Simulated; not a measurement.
# PbTe, PBEsol: a self-consistent calculation at fixed positions

Program: an electronic-structure code (development build), plane waves with its own PAW datasets. The cell is a known structure type with other elements put in, at an estimated volume. It was generated, and needn't be a real material.

## Input

Lengths are in Å, energies in eV and positions fractional. Keys for the starting density, mixing and convergence are left out.

```yaml
crystal:
  lattice:
    - [0.0, 3.132947, 3.132947]
    - [3.132947, 0.0, 3.132947]
    - [3.132947, 3.132947, 0.0]
  atoms:
    - { symbol: Pb, position: [0.0, 0.0, 0.0] }
    - { symbol: Te, position: [0.5, 0.5, 0.5] }
kpoints:
  mp_grid: { grid: [5, 5, 5], shift: [0.0, 0.0, 0.0] }
magnetization:
  spin_polarized: false
scf:
  occupations: { method: fermi_dirac, width: 0.0309 }
  lower_state_search: "off"
hamiltonian:
  pseudopotentials: { kind: paw }
  xc: pbesol
basis:
  ecutwfc: 420
```

## Result

- Free energy: -18657.1223 eV per cell, -9328.5612 eV per atom (its zero depends on the PAW datasets)
- Energy extrapolated to zero smearing: -18657.1223 eV per cell
- Valence electrons: 30
- k-points at the start of the run: 10
- Spin: not polarised

Electrons near each atom are the smooth valence density's integral over a sphere (radii in Å: Pb 1.40, Te 1.40). The spheres may overlap, only waves up to 11 Å⁻¹ are summed, and the values aren't ionic charges.

| Atom | Electrons |
|---|---|
| Pb 1 | 11.95 |
| Te 2 | 14.15 |

Long-wave Fourier components of the smooth valence density, as its integral over the cell times exp(-iG·r), in electrons:

| h k l | d, Å | Re | Im |
|---|---|---|---|
| 0 0 1 | 3.618 | -2.06 | 0.00 |
| 0 1 0 | 3.618 | -2.06 | 0.00 |
| 1 0 0 | 3.618 | -2.06 | 0.00 |
| 1 1 1 | 3.618 | -2.06 | 0.00 |
| 0 1 1 | 3.133 | 17.5 | 0.00 |
| 1 0 1 | 3.133 | 17.5 | 0.00 |
| 1 1 0 | 3.133 | 17.5 | 0.00 |
| 0 1 -1 | 2.215 | 11.9 | 0.00 |
| 1 0 -1 | 2.215 | 11.9 | 0.00 |
| 1 1 2 | 2.215 | 11.9 | 0.00 |
| 1 -1 0 | 2.215 | 11.9 | 0.00 |
| 1 2 1 | 2.215 | 11.9 | 0.00 |
| 2 1 1 | 2.215 | 11.9 | 0.00 |
| 1 1 -1 | 1.889 | -1.65 | 0.00 |

This state isn't known to be the ground state.
